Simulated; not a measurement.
# Ge2Lu2Cu2, r2SCAN with spin-orbit coupling: a self-consistent calculation at fixed positions

Program: an electronic-structure code (development build), plane waves with its own PAW datasets. The cell is a known structure type with other elements put in, at an estimated volume. It was generated, and needn't be a real material.

## Input

Lengths are in Å, energies in eV and positions fractional. Keys for the starting density, mixing and convergence are left out.

```yaml
crystal:
  lattice:
    - [4.20814, 0.0, 0.0]
    - [-2.10407, 3.64436, 0.0]
    - [0.0, 0.0, 6.838576]
  atoms:
    - { symbol: Ge, position: [0.3333, 0.6667, 0.2886] }
    - { symbol: Ge, position: [0.6666, 0.3333, 0.7886] }
    - { symbol: Lu, position: [0.0, 0.0, 0.9941] }
    - { symbol: Lu, position: [0.0, 0.0, 0.4941] }
    - { symbol: Cu, position: [0.3333, 0.6667, 0.7] }
    - { symbol: Cu, position: [0.6666, 0.3333, 0.2] }
kpoints:
  mp_grid: { grid: [5, 5, 3], shift: [0.0, 0.0, 0.5] }
magnetization:
  noncollinear: true
  spin_orbit: true
scf:
  occupations: { method: cold, width: 0.1208 }
hamiltonian:
  pseudopotentials: { kind: paw_fr }
  xc: r2scan
basis:
  ecutwfc: 500
```

## Result

- Free energy: -51301.4577 eV per cell, -8550.2430 eV per atom (its zero depends on the PAW datasets)
- Energy extrapolated to zero smearing: -51301.4556 eV per cell
- Valence electrons: 116
- k-points at the start of the run: 24
- Spin: spinor wavefunctions, with every site's spin moment under 0.01 μB

Electrons near each atom are the smooth valence density's integral over a sphere (radii in Å: Ge 1.40, Lu 1.40, Cu 1.40). The spheres may overlap, only waves up to 11 Å⁻¹ are summed, and the values aren't ionic charges.

| Atom | Electrons |
|---|---|
| Ge 1 | 13.31 |
| Ge 2 | 13.31 |
| Lu 3 | 22.97 |
| Lu 4 | 22.97 |
| Cu 5 | 18.84 |
| Cu 6 | 18.84 |

Long-wave Fourier components of the smooth valence density, as the integral over the cell of the density times exp(-iG·r), in electrons:

| h k l | d, Å | Re | Im |
|---|---|---|---|
| 0 1 0 | 3.644 | 11.5 | 0.00 |
| 1 0 0 | 3.644 | 11.5 | -0.01 |
| 1 -1 0 | 3.644 | 11.5 | -0.01 |
| 0 0 2 | 3.419 | -6.67 | -5.62 |
| 0 1 1 | 3.216 | -7.78 | -12.3 |
| 0 1 -1 | 3.216 | 7.78 | -12.3 |
| 1 0 1 | 3.216 | 7.77 | 12.3 |
| 1 0 -1 | 3.216 | -7.78 | 12.3 |
| 1 -1 1 | 3.216 | -7.77 | -12.3 |
| 1 -1 -1 | 3.216 | 7.78 | -12.3 |
| 0 1 2 | 2.494 | 48.6 | 5.99 |
| 0 1 -2 | 2.494 | 48.6 | -5.99 |
| 1 0 2 | 2.494 | 48.6 | 5.99 |
| 1 0 -2 | 2.494 | 48.6 | -5.98 |

This state isn't known to be the ground state.
